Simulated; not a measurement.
# Mn4O8H4, RPBE: a self-consistent calculation at fixed positions

Program: an electronic-structure code (development build), plane waves with its own PAW datasets. The cell is a slab in vacuum. It was generated, and needn't be a real material.

## Input

Lengths are in Å, energies in eV and positions fractional. Keys for the starting density, mixing and convergence are left out.

```yaml
crystal:
  lattice:
    - [10.556218, 0.0, 0.0]
    - [-0.032685, 2.986212, 0.0]
    - [0.0, 0.0, 15.518099]
  atoms:
    - { symbol: Mn, position: [0.142153, 0.235572, 0.029056] }
    - { symbol: Mn, position: [0.35742, 0.667388, 0.167676] }
    - { symbol: Mn, position: [0.637292, 0.150069, 0.197271] }
    - { symbol: Mn, position: [0.855337, 0.717442, 0.054963] }
    - { symbol: O, position: [0.812563, 0.192809, 0.126224] }
    - { symbol: O, position: [0.686415, 0.622675, 0.26566] }
    - { symbol: O, position: [0.315664, 0.209764, 0.100286] }
    - { symbol: O, position: [0.186483, 0.635973, 0.241685] }
    - { symbol: O, position: [0.926414, 0.119658, 0.268933] }
    - { symbol: O, position: [0.569329, 0.681738, 0.126784] }
    - { symbol: O, position: [0.426198, 0.142805, 0.237439] }
    - { symbol: O, position: [0.070822, 0.709671, 0.097915] }
    - { symbol: H, position: [0.889013, 0.144355, 0.213842] }
    - { symbol: H, position: [0.603091, 0.713504, 0.072049] }
    - { symbol: H, position: [0.397831, 0.243487, 0.012506] }
    - { symbol: H, position: [0.103378, 0.670916, 0.153387] }
kpoints:
  mp_grid: { grid: [2, 6, 1], shift: [0.0, 0.0, 0.0] }
magnetization:
  spin_polarized: false
scf:
  occupations: { method: fermi_dirac }
  lower_state_search: "off"
hamiltonian:
  pseudopotentials: { kind: paw }
  xc: rpbe
basis:
  ecutwfc: 420
```

## Result

- Free energy: -20213.0831 eV per cell, -1263.3177 eV per atom (its zero depends on the PAW datasets)
- Energy extrapolated to zero smearing: -20212.6327 eV per cell
- Valence electrons: 112
- k-points at the start of the run: 8
- Spin: not polarised

Electrons near each atom are the smooth valence density's integral over a sphere (radii in Å: Mn 1.40, O 0.95, H 0.66). The spheres may overlap, only waves up to 11 Å⁻¹ are summed, and the values aren't ionic charges.

| Atom | Electrons |
|---|---|
| Mn 1 | 14.35 |
| Mn 2 | 15.23 |
| Mn 3 | 15.07 |
| Mn 4 | 14.47 |
| O 5 | 5.62 |
| O 6 | 5.48 |
| O 7 | 5.65 |
| O 8 | 5.27 |
| O 9 | 5.54 |
| O 10 | 5.93 |
| O 11 | 5.50 |
| O 12 | 5.85 |
| H 13 | 1.16 |
| H 14 | 1.17 |
| H 15 | 0.48 |
| H 16 | 1.15 |

Long-wave Fourier components of the smooth valence density, as its integral over the cell times exp(-iG·r), in electrons:

| h k l | d, Å | Re | Im |
|---|---|---|---|
| 0 0 1 | 15.518 | 60.1 | -75.8 |
| 1 0 0 | 10.556 | -0.53 | -0.19 |
| 1 0 1 | 8.728 | 11.9 | 6.60 |
| 1 0 -1 | 8.728 | 4.73 | -16.1 |
| 0 0 2 | 7.759 | -13.3 | -57.6 |
| 1 0 2 | 6.252 | 22.9 | -1.50 |
| 1 0 -2 | 6.252 | 26.4 | -12.9 |
| 2 0 0 | 5.278 | -11.5 | 0.30 |
| 0 0 3 | 5.173 | -15.9 | -8.11 |
| 2 0 1 | 4.997 | -6.11 | 7.80 |
| 2 0 -1 | 4.997 | -8.68 | -5.96 |
| 1 0 3 | 4.645 | 23.6 | -16.4 |
| 1 0 -3 | 4.645 | 30.2 | 13.8 |
| 2 0 2 | 4.364 | 4.09 | 6.84 |

This state isn't known to be the ground state.
